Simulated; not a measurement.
# N2Zn2I2, r2SCAN: a self-consistent calculation at fixed positions

Program: an electronic-structure code (development build), plane waves with its own PAW datasets. The cell is a known structure type with other elements put in, then strained and with its atoms displaced. It was generated, and needn't be a real material.

## Input

Lengths are in Å, energies in eV and positions fractional. Keys for the starting density, mixing and convergence are left out.

```yaml
crystal:
  lattice:
    - [3.857043, -0.006659, 0.010268]
    - [-0.005939, 3.421108, -0.035849]
    - [0.023331, -0.09133, 8.557764]
  atoms:
    - { symbol: "N", position: [0.964314, 0.018616, 0.961569] }
    - { symbol: "N", position: [0.474403, 0.492295, 0.014461] }
    - { symbol: Zn, position: [0.979559, 0.518734, 0.078792] }
    - { symbol: Zn, position: [0.571836, 0.031063, 0.918518] }
    - { symbol: I, position: [0.04044, 0.937, 0.308028] }
    - { symbol: I, position: [0.479496, 0.486058, 0.694872] }
kpoints:
  mp_grid: { grid: [5, 5, 2], shift: [0.5, 0.5, 0.5] }
magnetization:
  spin_polarized: false
scf:
  occupations: { method: cold, width: 0.1306 }
  lower_state_search: "off"
hamiltonian:
  pseudopotentials: { kind: paw }
  xc: r2scan
basis:
  ecutwfc: 500
```

## Result

- Free energy: -22469.5648 eV per cell, -3744.9275 eV per atom (its zero depends on the PAW datasets)
- Energy extrapolated to zero smearing: -22469.5663 eV per cell
- Valence electrons: 68
- k-points at the start of the run: 25
- Spin: not polarised

Electrons near each atom are the smooth valence density's integral over a sphere (radii in Å: N 1.02, Zn 1.40, I 1.40). The spheres may overlap, only waves up to 11 Å⁻¹ are summed, and the values aren't ionic charges.

| Atom | Electrons |
|---|---|
| N 1 | 5.06 |
| N 2 | 4.84 |
| Zn 3 | 12.20 |
| Zn 4 | 13.19 |
| I 5 | 15.13 |
| I 6 | 15.11 |

Long-wave Fourier components of the smooth valence density, as its integral over the cell times exp(-iG·r), in electrons:

| h k l | d, Å | Re | Im |
|---|---|---|---|
| 0 0 1 | 8.556 | 18.2 | 0.96 |
| 0 0 2 | 4.278 | -1.30 | 1.70 |
| 1 0 0 | 3.857 | 0.64 | 0.98 |
| 1 0 1 | 3.523 | -2.32 | -21.7 |
| 1 0 -1 | 3.509 | 3.56 | 34.0 |
| 0 1 0 | 3.421 | -0.91 | 2.09 |
| 0 1 -1 | 3.200 | -6.30 | 7.48 |
| 0 1 1 | 3.153 | 5.91 | -11.9 |
| 1 0 2 | 2.872 | -1.07 | 6.66 |
| 1 0 -2 | 2.857 | 2.50 | 4.03 |
| 0 0 3 | 2.852 | 23.4 | 0.79 |
| 0 1 -2 | 2.700 | 0.78 | -29.4 |
| 0 1 2 | 2.644 | -0.48 | 23.5 |
| 1 -1 0 | 2.563 | 6.50 | -3.53 |

This state isn't known to be the ground state.
